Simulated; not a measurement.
# Hg2La2Cs2Se6, a composed functional: a self-consistent calculation at fixed positions

Program: an electronic-structure code (development build), plane waves with its own PAW datasets. The cell is strained, with displaced atoms. It was generated, and needn't be a real material.

## Input

Lengths are in Å, energies in eV and positions fractional. Keys for the starting density, mixing and convergence are left out.

```yaml
crystal:
  lattice:
    - [4.189813, 0.021176, 0.042949]
    - [2.057062, -7.579275, 0.032087]
    - [-0.111323, 0.015391, -11.264635]
  atoms:
    - { symbol: Hg, position: [0.47102, 0.095051, 0.747239] }
    - { symbol: Hg, position: [0.5241, 0.888948, 0.235828] }
    - { symbol: La, position: [0.95152, 0.994964, 0.002474] }
    - { symbol: La, position: [0.966305, 0.006782, 0.502764] }
    - { symbol: Cs, position: [0.782817, 0.533885, 0.737251] }
    - { symbol: Cs, position: [0.320257, 0.447102, 0.223818] }
    - { symbol: Se, position: [0.413303, 0.244821, 0.952992] }
    - { symbol: Se, position: [0.581395, 0.729798, 0.445349] }
    - { symbol: Se, position: [0.630321, 0.760522, 0.043338] }
    - { symbol: Se, position: [0.307375, 0.246523, 0.533711] }
    - { symbol: Se, position: [0.075965, 0.85238, 0.762136] }
    - { symbol: Se, position: [0.850974, 0.133622, 0.208112] }
kpoints:
  mp_grid: { grid: [5, 3, 2], shift: [0.0, 0.5, 0.0] }
magnetization:
  spin_polarized: false
scf:
  occupations: { method: fermi_dirac, width: 0.0371 }
  lower_state_search: "off"
hamiltonian:
  pseudopotentials: { kind: paw }
  xc: { exchange: { rpw86: 0.63, slater: 0.37 }, correlation: lyp }
basis:
  ecutwfc: 420
```

## Result

- Free energy: -83706.8778 eV per cell, -6975.5732 eV per atom (its zero depends on the PAW datasets)
- Energy extrapolated to zero smearing: -83706.8778 eV per cell
- Valence electrons: 176
- k-points at the start of the run: 16
- Spin: not polarised

Electrons near each atom are the smooth valence density's integral over a sphere (radii in Å: Hg 1.40, La 1.40, Cs 1.40, Se 1.40). The spheres may overlap, only waves up to 11 Å⁻¹ are summed, and the values aren't ionic charges.

| Atom | Electrons |
|---|---|
| Hg 1 | 18.64 |
| Hg 2 | 18.72 |
| La 3 | 8.55 |
| La 4 | 8.24 |
| Cs 5 | 6.70 |
| Cs 6 | 6.71 |
| Se 7 | 15.16 |
| Se 8 | 15.02 |
| Se 9 | 15.32 |
| Se 10 | 15.15 |
| Se 11 | 15.11 |
| Se 12 | 15.27 |

Long-wave Fourier components of the smooth valence density, as its integral over the cell times exp(-iG·r), in electrons:

| h k l | d, Å | Re | Im |
|---|---|---|---|
| 0 0 1 | 11.263 | 7.35 | -0.98 |
| 0 1 0 | 7.590 | 52.1 | 1.25 |
| 0 1 -1 | 6.303 | -5.21 | -0.71 |
| 0 1 1 | 6.285 | 18.2 | 0.81 |
| 0 0 2 | 5.631 | -8.79 | -8.44 |
| 0 1 -2 | 4.529 | -12.5 | 1.14 |
| 0 1 2 | 4.516 | -22.6 | -9.57 |
| 1 0 0 | 4.049 | -35.7 | 4.40 |
| 1 1 0 | 4.028 | -26.1 | 3.46 |
| 1 0 -1 | 3.833 | -23.5 | 1.67 |
| 1 1 -1 | 3.817 | 22.8 | 15.5 |
| 0 2 0 | 3.795 | -27.6 | -1.73 |
| 1 0 1 | 3.787 | 18.4 | 18.8 |
| 1 1 1 | 3.768 | -16.0 | 6.86 |

This state isn't known to be the ground state.
